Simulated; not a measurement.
# Mg8Ca4, a composed functional: a self-consistent calculation at fixed positions

Program: an electronic-structure code (development build), plane waves with its own PAW datasets. The cell is a slab in vacuum. It was generated, and needn't be a real material.

## Input

Lengths are in Å, energies in eV and positions fractional. Keys for the starting density, mixing and convergence are left out.

```yaml
crystal:
  lattice:
    - [6.063091, 0.0, 0.0]
    - [-0.097409, 9.937326, 0.0]
    - [0.0, 0.0, 15.486405]
  atoms:
    - { symbol: Mg, position: [0.174811, 0.01006, 0.188686] }
    - { symbol: Mg, position: [0.297761, 0.531032, 0.197955] }
    - { symbol: Mg, position: [0.01881, 0.257045, 0.106415] }
    - { symbol: Mg, position: [0.966035, 0.782211, 0.207467] }
    - { symbol: Mg, position: [0.16338, 0.249145, 0.260851] }
    - { symbol: Mg, position: [0.475551, 0.75501, 0.241598] }
    - { symbol: Mg, position: [0.479135, 0.219541, 0.098967] }
    - { symbol: Mg, position: [0.260064, 0.732412, 0.082683] }
    - { symbol: Ca, position: [0.700709, 0.044363, 0.292489] }
    - { symbol: Ca, position: [0.749239, 0.538546, 0.043104] }
    - { symbol: Ca, position: [0.732543, 0.456435, 0.271201] }
    - { symbol: Ca, position: [0.67351, 0.947767, 0.034695] }
kpoints:
  mp_grid: { grid: [3, 2, 1], shift: [0.0, 0.0, 0.0] }
magnetization:
  spin_polarized: false
scf:
  occupations: { method: cold, width: 0.0535 }
  lower_state_search: "off"
hamiltonian:
  pseudopotentials: { kind: paw }
  xc: { exchange: { rpw86: 0.62, pbe: 0.38 }, correlation: lda }
basis:
  ecutwfc: 420
```

## Result

- Free energy: -22932.9215 eV per cell, -1911.0768 eV per atom (its zero depends on the PAW datasets)
- Energy extrapolated to zero smearing: -22932.9240 eV per cell
- Valence electrons: 120
- k-points at the start of the run: 4
- Spin: not polarised

Electrons near each atom are the smooth valence density's integral over a sphere (radii in Å: Mg 1.40, Ca 1.40). The spheres may overlap, only waves up to 11 Å⁻¹ are summed, and the values aren't ionic charges.

| Atom | Electrons |
|---|---|
| Mg 1 | 9.02 |
| Mg 2 | 9.02 |
| Mg 3 | 8.94 |
| Mg 4 | 9.00 |
| Mg 5 | 8.99 |
| Mg 6 | 8.99 |
| Mg 7 | 8.89 |
| Mg 8 | 8.97 |
| Ca 9 | 8.36 |
| Ca 10 | 8.33 |
| Ca 11 | 8.39 |
| Ca 12 | 8.34 |

Long-wave Fourier components of the smooth valence density, as its integral over the cell times exp(-iG·r), in electrons:

| h k l | d, Å | Re | Im |
|---|---|---|---|
| 0 0 1 | 15.486 | 48.5 | -87.9 |
| 0 1 0 | 9.937 | 2.53 | 1.37 |
| 0 1 1 | 8.364 | 0.06 | 1.32 |
| 0 1 -1 | 8.364 | 0.14 | 4.65 |
| 0 0 2 | 7.743 | -31.6 | -44.4 |
| 0 1 2 | 6.108 | 1.48 | -0.08 |
| 0 1 -2 | 6.108 | -2.16 | -1.24 |
| 1 0 0 | 6.063 | -1.81 | -3.51 |
| 1 0 1 | 5.646 | -10.5 | -3.87 |
| 1 0 -1 | 5.646 | 7.44 | -1.02 |
| 1 -1 0 | 5.198 | 1.48 | 6.64 |
| 0 0 3 | 5.162 | -7.26 | 8.81 |
| 1 1 0 | 5.153 | 0.97 | -6.34 |
| 0 2 0 | 4.969 | -7.95 | -3.81 |

This state isn't known to be the ground state.
